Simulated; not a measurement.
# Lu2O6B2, PBE: a self-consistent calculation at fixed positions

Program: an electronic-structure code (development build), plane waves with its own PAW datasets. The cell is strained, with displaced atoms. It was generated, and needn't be a real material.

## Input

Lengths are in Å, energies in eV and positions fractional. Keys for the starting density, mixing and convergence are left out.

```yaml
crystal:
  lattice:
    - [2.34557, 4.171811, 0.091479]
    - [-2.350911, 4.174894, 0.014856]
    - [-2.264889, 1.460153, 5.181858]
  atoms:
    - { symbol: Lu, position: [0.003672, 0.004093, 0.996174] }
    - { symbol: Lu, position: [0.510315, 0.991864, 0.508683] }
    - { symbol: O, position: [0.958918, 0.785285, 0.753549] }
    - { symbol: O, position: [0.247511, 0.229564, 0.737527] }
    - { symbol: O, position: [0.528502, 0.490621, 0.752747] }
    - { symbol: O, position: [0.034385, 0.222679, 0.246655] }
    - { symbol: O, position: [0.753607, 0.769283, 0.256446] }
    - { symbol: O, position: [0.463356, 0.507997, 0.24416] }
    - { symbol: B, position: [0.254818, 0.497158, 0.754482] }
    - { symbol: B, position: [0.742328, 0.518293, 0.242719] }
kpoints:
  mp_grid: { grid: [5, 5, 4], shift: [0.5, 0.0, 0.5] }
magnetization:
  spin_polarized: false
scf:
  occupations: { method: fermi_dirac }
  lower_state_search: "off"
hamiltonian:
  pseudopotentials: { kind: paw }
  xc: pbe
basis:
  ecutwfc: 420
```

## Result

- Free energy: -33195.5510 eV per cell, -3319.5551 eV per atom (its zero depends on the PAW datasets)
- Energy extrapolated to zero smearing: -33195.5510 eV per cell
- Valence electrons: 92
- k-points at the start of the run: 50
- Spin: not polarised

Electrons near each atom are the smooth valence density's integral over a sphere (radii in Å: Lu 1.40, O 0.95, B 1.15). The spheres may overlap, only waves up to 11 Å⁻¹ are summed, and the values aren't ionic charges.

| Atom | Electrons |
|---|---|
| Lu 1 | 23.30 |
| Lu 2 | 23.32 |
| O 3 | 5.98 |
| O 4 | 6.02 |
| O 5 | 6.03 |
| O 6 | 5.95 |
| O 7 | 6.07 |
| O 8 | 5.97 |
| B 9 | 5.94 |
| B 10 | 6.01 |

Long-wave Fourier components of the smooth valence density, as the integral over the cell of the density times exp(-iG·r), in electrons:

| h k l | d, Å | Re | Im |
|---|---|---|---|
| 0 0 1 | 5.199 | 0.05 | 1.62 |
| 1 1 0 | 4.005 | -0.54 | -0.39 |
| 1 0 0 | 3.995 | 0.05 | 0.76 |
| 0 1 1 | 3.946 | 0.44 | 0.54 |
| 1 1 1 | 3.719 | 28.8 | -1.52 |
| 0 1 0 | 3.649 | 28.1 | 0.53 |
| 1 0 -1 | 3.561 | 29.0 | -0.76 |
| 1 0 1 | 2.881 | 40.7 | -1.93 |
| 1 1 -1 | 2.813 | 42.2 | -0.69 |
| 0 1 2 | 2.802 | 39.7 | -0.49 |
| 0 0 2 | 2.599 | 4.79 | -1.45 |
| 1 1 2 | 2.530 | -0.07 | 1.80 |
| 0 1 -1 | 2.501 | -0.90 | -2.45 |
| 1 0 -2 | 2.432 | 0.95 | -1.90 |

This state isn't known to be the ground state.
